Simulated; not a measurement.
# Co2Cr4, PBE: a self-consistent calculation at fixed positions

Program: an electronic-structure code (development build), plane waves with its own PAW datasets. The cell matches entry 1538331 of the Crystallography Open Database, at 0.993 times its volume per atom.

## Input

Lengths are in Å, energies in eV and positions fractional. Keys for the starting density, mixing and convergence are left out.

```yaml
crystal:
  lattice:
    - [0.0, 4.158125, 4.158125]
    - [4.158125, 0.0, 4.158125]
    - [4.158125, 4.158125, 0.0]
  atoms:
    - { symbol: Co, position: [0.0, 0.0, 0.0] }
    - { symbol: Co, position: [0.25, 0.25, 0.25] }
    - { symbol: Cr, position: [0.625, 0.625, 0.625] }
    - { symbol: Cr, position: [0.125, 0.625, 0.625] }
    - { symbol: Cr, position: [0.625, 0.625, 0.125] }
    - { symbol: Cr, position: [0.625, 0.125, 0.625] }
kpoints:
  mp_grid: { grid: [4, 4, 4], shift: [0.0, 0.0, 0.0] }
magnetization:
  spin_polarized: false
scf:
  occupations: { method: fermi_dirac }
  lower_state_search: "off"
hamiltonian:
  pseudopotentials: { kind: paw }
  xc: pbe
basis:
  ecutwfc: 420
```

## Result

- Free energy: -23747.0461 eV per cell, -3957.8410 eV per atom (its zero depends on the PAW datasets)
- Energy extrapolated to zero smearing: -23746.6920 eV per cell
- Valence electrons: 90
- k-points at the start of the run: 8
- Spin: not polarised

Electrons near each atom are the smooth valence density's integral over a sphere (radii in Å: Co 1.39, Cr 1.40). The spheres may overlap, only waves up to 11 Å⁻¹ are summed, and the values aren't ionic charges.

| Atom | Electrons |
|---|---|
| Co 1 | 15.74 |
| Co 2 | 15.74 |
| Cr 3 | 12.69 |
| Cr 4 | 12.69 |
| Cr 5 | 12.69 |
| Cr 6 | 12.69 |

Long-wave Fourier components of the smooth valence density, as its integral over the cell times exp(-iG·r), in electrons:

| h k l | d, Å | Re | Im |
|---|---|---|---|
| 0 0 1 | 4.801 | -1.63 | 1.63 |
| 0 1 0 | 4.801 | -1.63 | 1.63 |
| 1 0 0 | 4.801 | -1.63 | 1.63 |
| 1 1 1 | 4.801 | -1.63 | -1.63 |
| 0 1 -1 | 2.940 | 24.9 | 0.00 |
| 1 0 -1 | 2.940 | 24.9 | 0.00 |
| 1 1 2 | 2.940 | 24.9 | 0.00 |
| 1 -1 0 | 2.940 | 24.9 | 0.00 |
| 1 2 1 | 2.940 | 24.9 | 0.00 |
| 2 1 1 | 2.940 | 24.9 | 0.00 |
| 0 1 2 | 2.507 | 22.7 | 22.7 |
| 0 2 1 | 2.507 | 22.7 | 22.7 |
| 1 0 2 | 2.507 | 22.7 | 22.7 |
| 1 1 -1 | 2.507 | 22.7 | -22.7 |

This state isn't known to be the ground state.
